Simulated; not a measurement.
# Fe2In3BiS8, PBEsol: a self-consistent calculation at fixed positions

Program: an electronic-structure code (development build), plane waves with its own PAW datasets. The cell is a crystal's, with a point defect. It was generated, and needn't be a real material.

## Input

Lengths are in Å, energies in eV and positions fractional. Keys for the starting density, mixing and convergence are left out.

```yaml
crystal:
  lattice:
    - [0.022553, 5.361507, 5.258485]
    - [5.370131, 0.011113, 5.269925]
    - [5.425228, 5.428044, -0.043984]
  atoms:
    - { symbol: Fe, position: [0.968052, 0.991309, 0.983062] }
    - { symbol: Fe, position: [0.259326, 0.289062, 0.223144] }
    - { symbol: In, position: [0.633829, 0.629629, 0.602793] }
    - { symbol: Bi, position: [0.112892, 0.613561, 0.663764] }
    - { symbol: In, position: [0.624636, 0.593438, 0.134056] }
    - { symbol: In, position: [0.621028, 0.115296, 0.633094] }
    - { symbol: S, position: [0.40312, 0.385586, 0.389023] }
    - { symbol: S, position: [0.365199, 0.875988, 0.868632] }
    - { symbol: S, position: [0.388232, 0.40088, 0.842513] }
    - { symbol: S, position: [0.860472, 0.429581, 0.856963] }
    - { symbol: S, position: [0.816899, 0.392974, 0.380897] }
    - { symbol: S, position: [0.872688, 0.824396, 0.829518] }
    - { symbol: S, position: [0.375011, 0.852704, 0.405572] }
    - { symbol: S, position: [0.878524, 0.874341, 0.377941] }
kpoints:
  mp_grid: { grid: [3, 3, 3], shift: [0.5, 0.5, 0.0] }
magnetization:
  spin_polarized: false
scf:
  occupations: { method: methfessel_paxton, width: 0.0874 }
  lower_state_search: "off"
hamiltonian:
  pseudopotentials: { kind: paw }
  xc: pbesol
basis:
  ecutwfc: 420
```

## Result

- Free energy: -44789.7528 eV per cell, -3199.2681 eV per atom (its zero depends on the PAW datasets)
- Energy extrapolated to zero smearing: -44789.7530 eV per cell
- Valence electrons: 134
- k-points at the start of the run: 14
- Spin: not polarised

Electrons near each atom are the smooth valence density's integral over a sphere (radii in Å: Fe 1.40, In 1.40, Bi 1.40, S 1.32). The spheres may overlap, only waves up to 11 Å⁻¹ are summed, and the values aren't ionic charges.

| Atom | Electrons |
|---|---|
| Fe 1 | 15.09 |
| Fe 2 | 15.07 |
| In 3 | 11.59 |
| Bi 4 | 13.40 |
| In 5 | 11.72 |
| In 6 | 11.56 |
| S 7 | 5.45 |
| S 8 | 5.22 |
| S 9 | 5.43 |
| S 10 | 5.52 |
| S 11 | 5.42 |
| S 12 | 5.84 |
| S 13 | 5.29 |
| S 14 | 5.26 |

Long-wave Fourier components of the smooth valence density, as its integral over the cell times exp(-iG·r), in electrons:

| h k l | d, Å | Re | Im |
|---|---|---|---|
| 0 0 1 | 6.245 | -2.09 | 7.64 |
| 1 1 1 | 6.176 | -4.09 | -1.49 |
| 0 1 0 | 6.161 | -10.7 | 5.76 |
| 1 0 0 | 6.143 | -2.86 | 5.87 |
| 1 0 1 | 5.389 | 4.75 | 3.49 |
| 0 1 1 | 5.386 | -5.15 | 1.41 |
| 1 1 0 | 5.286 | 0.51 | 8.79 |
| 1 1 2 | 3.837 | 26.2 | -1.31 |
| 0 1 -1 | 3.793 | 25.6 | -6.19 |
| 1 0 -1 | 3.784 | 24.8 | -7.46 |
| 1 -1 0 | 3.782 | 24.7 | -1.73 |
| 1 2 1 | 3.761 | 25.6 | 1.78 |
| 2 1 1 | 3.754 | 24.0 | 2.41 |
| 1 0 2 | 3.268 | 13.6 | 27.1 |

This state isn't known to be the ground state.
